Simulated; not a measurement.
# SrCl2, PBE: a self-consistent calculation at fixed positions

Program: an electronic-structure code (development build), plane waves with its own PAW datasets. The cell is a crystal's, with a point defect. It was generated, and needn't be a real material.

## Input

Lengths are in Å, energies in eV and positions fractional. Keys for the starting density, mixing and convergence are left out.

```yaml
crystal:
  lattice:
    - [0.063731, 3.573266, 3.572957]
    - [3.466764, 0.06849, 3.568199]
    - [3.435738, 3.537482, 0.099516]
  atoms:
    - { symbol: Sr, position: [0.027617, 0.992956, 0.971527] }
    - { symbol: Cl, position: [0.247342, 0.255593, 0.231862] }
    - { symbol: Cl, position: [0.773988, 0.745099, 0.715011] }
kpoints:
  mp_grid: { grid: [5, 5, 5], shift: [0.5, 0.0, 0.5] }
magnetization:
  spin_polarized: false
scf:
  occupations: { method: fermi_dirac }
  lower_state_search: "off"
hamiltonian:
  pseudopotentials: { kind: paw }
  xc: pbe
basis:
  ecutwfc: 420
```

## Result

- Free energy: -5710.6862 eV per cell, -1903.5621 eV per atom (its zero depends on the PAW datasets)
- Energy extrapolated to zero smearing: -5710.6862 eV per cell
- Valence electrons: 24
- k-points at the start of the run: 63
- Spin: not polarised

Electrons near each atom are the smooth valence density's integral over a sphere (radii in Å: Sr 1.40, Cl 1.28). The spheres may overlap, only waves up to 11 Å⁻¹ are summed, and the values aren't ionic charges.

| Atom | Electrons |
|---|---|
| Sr 1 | 7.97 |
| Cl 2 | 6.26 |
| Cl 3 | 6.26 |

Long-wave Fourier components of the smooth valence density, as its integral over the cell times exp(-iG·r), in electrons:

| h k l | d, Å | Re | Im |
|---|---|---|---|
| 1 1 1 | 4.114 | 6.24 | 0.31 |
| 1 0 0 | 4.014 | 6.83 | -1.11 |
| 0 1 0 | 4.010 | 5.77 | 0.27 |
| 0 0 1 | 3.962 | 5.43 | 0.99 |
| 1 0 1 | 3.520 | -3.18 | -0.85 |
| 1 1 0 | 3.519 | -3.24 | -0.11 |
| 0 1 1 | 3.418 | -3.08 | -0.19 |
| 2 1 1 | 2.526 | 8.93 | -0.29 |
| 1 2 1 | 2.486 | 8.66 | 0.82 |
| 1 1 2 | 2.463 | 8.27 | 2.11 |
| 0 1 -1 | 2.453 | 8.34 | -1.30 |
| 1 -1 0 | 2.442 | 8.28 | -1.07 |
| 1 0 -1 | 2.419 | 7.85 | -2.29 |
| 2 2 1 | 2.152 | 2.91 | -0.21 |

This state isn't known to be the ground state.
